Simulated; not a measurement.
# B2Sm2, r2SCAN: a self-consistent calculation at fixed positions

Program: an electronic-structure code (development build), plane waves with its own PAW datasets. The cell is a known structure type with other elements put in, at an estimated volume. It was generated, and needn't be a real material.

## Input

Lengths are in Å, energies in eV and positions fractional. Keys for the starting density, mixing and convergence are left out.

```yaml
crystal:
  lattice:
    - [3.98207408, 0.0, 0.0]
    - [1.99103754, -4.91375638, 0.0]
    - [0.0, 0.0, -3.58718904]
  atoms:
    - { symbol: B, position: [0.413, 0.174, 0.75] }
    - { symbol: B, position: [0.587, 0.826, 0.25] }
    - { symbol: Sm, position: [0.142, 0.716, 0.75] }
    - { symbol: Sm, position: [0.858, 0.284, 0.25] }
kpoints:
  mp_grid: { grid: [5, 4, 5], shift: [0.5, 0.0, 0.0] }
magnetization:
  spin_polarized: true
scf:
  occupations: { method: gaussian, width: 0.0709 }
hamiltonian:
  pseudopotentials: { kind: paw }
  xc: r2scan
basis:
  ecutwfc: 500
```

## Result

- Free energy: -16827.9518 eV per cell, -4206.9880 eV per atom (its zero depends on the PAW datasets)
- Energy extrapolated to zero smearing: -16827.9478 eV per cell
- Valence electrons: 38
- k-points at the start of the run: 51 (the crystal's symmetry wasn't imposed)
- Spin: collinear
- Total spin moment of the cell: about 0.0 μB

Electrons near each atom are the smooth valence density's integral over a sphere (radii in Å: B 1.15, Sm 1.40). The spheres may overlap, only waves up to 11 Å⁻¹ are summed, and the values aren't ionic charges. The spin moments are the program's own, from other spheres that don't overlap.

| Atom | Electrons | Spin moment, μB |
|---|---|---|
| B 1 | 2.52 | 0.08 |
| B 2 | 2.52 | -0.08 |
| Sm 3 | 13.86 | -5.33 |
| Sm 4 | 13.86 | 5.33 |

Long-wave Fourier components of the smooth valence density, as its integral over the cell times exp(-iG·r), in electrons:

| h k l | d, Å | Re | Im |
|---|---|---|---|
| 0 1 0 | 4.914 | -3.07 | 0.00 |
| 1 1 0 | 3.691 | 9.87 | 0.00 |
| 1 0 0 | 3.691 | 9.87 | 0.00 |
| 0 1 1 | 2.897 | -13.9 | 0.00 |
| 0 1 -1 | 2.897 | 13.9 | 0.00 |
| 1 1 1 | 2.572 | -12.6 | 0.00 |
| 1 1 -1 | 2.572 | 12.6 | 0.00 |
| 1 0 1 | 2.572 | 12.6 | -0.01 |
| 1 0 -1 | 2.572 | -12.6 | -0.01 |
| 1 2 0 | 2.530 | -12.7 | 0.00 |
| 1 -1 0 | 2.530 | -12.7 | 0.00 |
| 0 2 0 | 2.457 | -14.1 | 0.00 |
| 1 2 1 | 2.067 | -5.67 | -0.02 |
| 1 2 -1 | 2.067 | 5.67 | -0.02 |

This state isn't known to be the ground state. An open f shell has many self-consistent states, and a run often ends in a higher one.
